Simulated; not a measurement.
# Ir4B4Ce2, a composed functional: a self-consistent calculation at fixed positions

Program: an electronic-structure code (development build), plane waves with its own PAW datasets. The cell matches entry 1510949 of the Crystallography Open Database, at 1.005 times its volume per atom.

## Input

Lengths are in Å, energies in eV and positions fractional. Keys for the starting density, mixing and convergence are left out.

```yaml
crystal:
  lattice:
    - [0.0, 4.69775785, 3.0147995]
    - [5.33187251, 0.0, 3.0147995]
    - [5.33187251, 4.69775785, 0.0]
  atoms:
    - { symbol: Ir, position: [0.75434, 0.49566, 0.49566] }
    - { symbol: Ir, position: [0.49566, 0.75434, 0.75434] }
    - { symbol: Ir, position: [0.24566, 0.50434, 0.50434] }
    - { symbol: Ir, position: [0.50434, 0.24566, 0.24566] }
    - { symbol: B, position: [0.447, 0.803, 0.447] }
    - { symbol: B, position: [0.803, 0.447, 0.803] }
    - { symbol: B, position: [0.553, 0.197, 0.553] }
    - { symbol: B, position: [0.197, 0.553, 0.197] }
    - { symbol: Ce, position: [0.125, 0.125, 0.125] }
    - { symbol: Ce, position: [0.875, 0.875, 0.875] }
kpoints:
  mp_grid: { grid: [4, 4, 4], shift: [0.5, 0.5, 0.0] }
magnetization:
  spin_polarized: false
scf:
  occupations: { method: fermi_dirac }
  lower_state_search: "off"
hamiltonian:
  pseudopotentials: { kind: paw }
  xc:
    exchange: { pbe: { weight: 1.0, kappa: 0.642, mu: 0.205 } }
    correlation: pbe
basis:
  ecutwfc: 420
```

## Result

- Free energy: -61369.2522 eV per cell, -6136.9252 eV per atom (its zero depends on the PAW datasets)
- Energy extrapolated to zero smearing: -61369.0241 eV per cell
- Valence electrons: 104
- k-points at the start of the run: 15
- Spin: not polarised

Electrons near each atom are the smooth valence density's integral over a sphere (radii in Å: Ir 1.40, B 1.15, Ce 1.40). The spheres may overlap, only waves up to 11 Å⁻¹ are summed, and the values aren't ionic charges.

| Atom | Electrons |
|---|---|
| Ir 1 | 16.41 |
| Ir 2 | 16.41 |
| Ir 3 | 16.41 |
| Ir 4 | 16.41 |
| B 5 | 3.16 |
| B 6 | 3.16 |
| B 7 | 3.16 |
| B 8 | 3.16 |
| Ce 9 | 9.32 |
| Ce 10 | 9.32 |

Long-wave Fourier components of the smooth valence density, as its integral over the cell times exp(-iG·r), in electrons:

| h k l | d, Å | Re | Im |
|---|---|---|---|
| 0 0 1 | 4.582 | -17.7 | 0.00 |
| 0 1 0 | 4.582 | -17.7 | 0.00 |
| 1 0 0 | 4.582 | -17.7 | 0.00 |
| 1 1 1 | 4.582 | 17.7 | 0.00 |
| 1 1 2 | 3.525 | -4.73 | 0.00 |
| 1 -1 0 | 3.525 | 4.73 | 0.00 |
| 0 1 2 | 2.911 | -25.3 | 0.00 |
| 0 2 1 | 2.911 | -25.3 | 0.00 |
| 1 2 2 | 2.911 | -25.3 | 0.00 |
| 1 -1 -1 | 2.911 | 25.3 | 0.00 |
| 1 0 2 | 2.689 | 8.91 | 0.00 |
| 1 -1 1 | 2.689 | -8.91 | 0.00 |
| 2 0 1 | 2.689 | 8.91 | 0.00 |
| 2 1 2 | 2.689 | 8.91 | 0.00 |

This state isn't known to be the ground state.
